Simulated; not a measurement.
# FeAl2, PBE: a self-consistent calculation at fixed positions

Program: an electronic-structure code (development build), plane waves with its own PAW datasets. The cell is a known structure type with other elements put in, then strained and with its atoms displaced. It was generated, and needn't be a real material.

## Input

Lengths are in Å, energies in eV and positions fractional. Keys for the starting density, mixing and convergence are left out.

```yaml
crystal:
  lattice:
    - [3.767863, -0.014291, -0.025126]
    - [-1.896308, 3.262649, 0.006523]
    - [-0.024615, -0.006833, 3.56983]
  atoms:
    - { symbol: Fe, position: [0.983029, 0.041865, 0.03218] }
    - { symbol: Al, position: [0.395252, 0.722962, 0.515156] }
    - { symbol: Al, position: [0.697197, 0.358062, 0.476523] }
kpoints:
  mp_grid: { grid: [6, 6, 5], shift: [0.0, 0.0, 0.5] }
magnetization:
  spin_polarized: false
scf:
  occupations: { method: fermi_dirac, width: 0.1319 }
  lower_state_search: "off"
hamiltonian:
  pseudopotentials: { kind: paw }
  xc: pbe
basis:
  ecutwfc: 420
```

## Result

- Free energy: -5552.0577 eV per cell, -1850.6859 eV per atom (its zero depends on the PAW datasets)
- Energy extrapolated to zero smearing: -5551.9499 eV per cell
- Valence electrons: 22
- k-points at the start of the run: 92
- Spin: not polarised

Electrons near each atom are the smooth valence density's integral over a sphere (radii in Å: Fe 1.40, Al 1.40). The spheres may overlap, only waves up to 11 Å⁻¹ are summed, and the values aren't ionic charges.

| Atom | Electrons |
|---|---|
| Fe 1 | 15.51 |
| Al 2 | 2.72 |
| Al 3 | 2.73 |

Long-wave Fourier components of the smooth valence density, as its integral over the cell times exp(-iG·r), in electrons:

| h k l | d, Å | Re | Im |
|---|---|---|---|
| 0 0 1 | 3.570 | 10.4 | -2.62 |
| 1 -1 0 | 3.272 | 10.4 | 4.43 |
| 0 1 0 | 3.255 | 11.0 | -2.97 |
| 1 0 0 | 3.250 | 11.1 | 1.59 |
| 1 -1 -1 | 2.424 | 8.40 | 5.37 |
| 1 0 -1 | 2.420 | 9.51 | 3.00 |
| 0 1 -1 | 2.410 | 9.89 | -0.60 |
| 0 1 1 | 2.401 | 8.80 | -4.42 |
| 1 -1 1 | 2.400 | 9.76 | 1.64 |
| 1 0 1 | 2.387 | 9.83 | -0.96 |
| 1 -2 0 | 1.887 | 5.97 | 4.59 |
| 2 -1 0 | 1.884 | 6.64 | 3.74 |
| 1 1 0 | 1.874 | 7.42 | -1.02 |
| 0 0 2 | 1.785 | 6.69 | -2.95 |

This state isn't known to be the ground state.
